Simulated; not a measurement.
# C2Cl2O4Pb2, PBE with spin-orbit coupling: a self-consistent calculation at fixed positions

Program: an electronic-structure code (development build), plane waves with its own PAW datasets. The cell is strained, with displaced atoms. It was generated, and needn't be a real material.

## Input

Lengths are in Å, energies in eV and positions fractional. Keys for the starting density, mixing and convergence are left out.

```yaml
crystal:
  lattice:
    - [2.926494, 2.96206, 0.074625]
    - [2.796055, -2.830073, 0.086419]
    - [0.573192, 0.037932, -9.171735]
  atoms:
    - { symbol: C, position: [0.6433, 0.349777, 0.49237] }
    - { symbol: C, position: [0.363204, 0.63646, 0.509637] }
    - { symbol: Cl, position: [0.263715, 0.274211, 0.880385] }
    - { symbol: Cl, position: [0.721274, 0.724029, 0.123842] }
    - { symbol: O, position: [0.790621, 0.314266, 0.599913] }
    - { symbol: O, position: [0.66164, 0.211485, 0.392258] }
    - { symbol: O, position: [0.215854, 0.680756, 0.385497] }
    - { symbol: O, position: [0.327201, 0.800756, 0.612872] }
    - { symbol: Pb, position: [0.779081, 0.781418, 0.778439] }
    - { symbol: Pb, position: [0.238419, 0.223574, 0.224873] }
kpoints:
  mp_grid: { grid: [4, 5, 2], shift: [0.0, 0.0, 0.0] }
magnetization:
  noncollinear: true
  spin_orbit: true
scf:
  occupations: { method: fermi_dirac, width: 0.0101 }
hamiltonian:
  pseudopotentials: { kind: paw_fr }
  xc: pbe
basis:
  ecutwfc: 420
```

## Result

- Free energy: -28819.7285 eV per cell, -2881.9729 eV per atom (its zero depends on the PAW datasets)
- Energy extrapolated to zero smearing: -28819.7285 eV per cell
- Valence electrons: 74
- k-points at the start of the run: 22
- Spin: spinor wavefunctions, with every site's spin moment under 0.01 μB

Electrons near each atom are the smooth valence density's integral over a sphere (radii in Å: C 1.06, Cl 1.28, O 0.95, Pb 1.40). The spheres may overlap, only waves up to 11 Å⁻¹ are summed, and the values aren't ionic charges.

| Atom | Electrons |
|---|---|
| C 1 | 6.77 |
| C 2 | 5.70 |
| Cl 3 | 6.21 |
| Cl 4 | 6.22 |
| O 5 | 6.11 |
| O 6 | 6.31 |
| O 7 | 5.89 |
| O 8 | 6.11 |
| Pb 9 | 11.80 |
| Pb 10 | 11.86 |

Long-wave Fourier components of the smooth valence density, as its integral over the cell times exp(-iG·r), in electrons:

| h k l | d, Å | Re | Im |
|---|---|---|---|
| 0 0 1 | 9.184 | -11.7 | -0.42 |
| 0 0 2 | 4.592 | -8.72 | 0.44 |
| 1 0 0 | 4.162 | -5.11 | -0.35 |
| 0 1 0 | 3.978 | -2.82 | -0.41 |
| 1 0 1 | 3.833 | -6.91 | 1.17 |
| 1 0 -1 | 3.751 | 16.5 | -1.66 |
| 0 1 1 | 3.677 | -7.88 | 1.50 |
| 0 1 -1 | 3.625 | 15.3 | -0.02 |
| 1 0 2 | 3.130 | -2.29 | 1.43 |
| 0 0 3 | 3.061 | -8.05 | 0.81 |
| 1 0 -2 | 3.040 | -7.56 | 0.79 |
| 0 1 2 | 3.036 | -2.73 | -1.53 |
| 0 1 -2 | 2.978 | -8.38 | -0.91 |
| 1 -1 0 | 2.894 | 3.47 | -0.56 |

This state isn't known to be the ground state.
